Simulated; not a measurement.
# ONa, r2SCAN: a self-consistent calculation at fixed positions

Program: an electronic-structure code (development build), plane waves with its own PAW datasets. The system is an isolated atom, molecule or cluster in a periodic box.

## Input

Lengths are in Å, energies in eV and positions fractional. Keys for the starting density, mixing and convergence are left out.

```yaml
crystal:
  lattice:
    - [10.946589, 0.0, 0.0]
    - [0.0, 11.574945, 0.0]
    - [0.0, 0.0, 11.543255]
  atoms:
    - { symbol: O, position: [0.133294, 0.044489, 0.731844] }
    - { symbol: Na, position: [0.005281, 0.000634, 0.557499] }
kpoints:
  mp_grid: { grid: [1, 1, 1], shift: [0.0, 0.0, 0.0] }
magnetization:
  spin_polarized: false
scf:
  occupations: { method: fermi_dirac }
  lower_state_search: "off"
hamiltonian:
  pseudopotentials: { kind: paw }
  xc: r2scan
basis:
  ecutwfc: 500
```

## Result

- Free energy: -2052.2309 eV per cell, -1026.1155 eV per atom (its zero depends on the PAW datasets)
- Energy extrapolated to zero smearing: -2052.1073 eV per cell
- Valence electrons: 15
- k-points at the start of the run: 1
- Spin: not polarised

Electrons near each atom are the smooth valence density's integral over a sphere (radii in Å: O 0.95, Na 1.40). The spheres may overlap, only waves up to 11 Å⁻¹ are summed, and the values aren't ionic charges.

| Atom | Electrons |
|---|---|
| O 1 | 5.29 |
| Na 2 | 8.09 |

Long-wave Fourier components of the smooth valence density, as its integral over the cell times exp(-iG·r), in electrons:

| h k l | d, Å | Re | Im |
|---|---|---|---|
| 0 1 0 | 11.575 | 14.4 | -1.85 |
| 0 0 1 | 11.543 | -8.32 | 9.42 |
| 1 0 0 | 10.947 | 12.5 | -5.15 |
| 0 1 1 | 8.174 | -6.40 | 9.17 |
| 0 1 -1 | 8.174 | -9.90 | -8.68 |
| 1 1 0 | 7.953 | 10.7 | -6.02 |
| 1 -1 0 | 7.953 | 13.3 | -3.60 |
| 1 0 1 | 7.943 | -3.14 | 7.91 |
| 1 0 -1 | 7.943 | -12.7 | -6.24 |
| 1 1 1 | 6.549 | -2.04 | 6.46 |
| 1 1 -1 | 6.549 | -13.2 | -4.54 |
| 1 -1 1 | 6.549 | -4.61 | 8.59 |
| 1 -1 -1 | 6.549 | -11.2 | -7.36 |
| 0 2 0 | 5.787 | 12.8 | -3.24 |

This state isn't known to be the ground state.
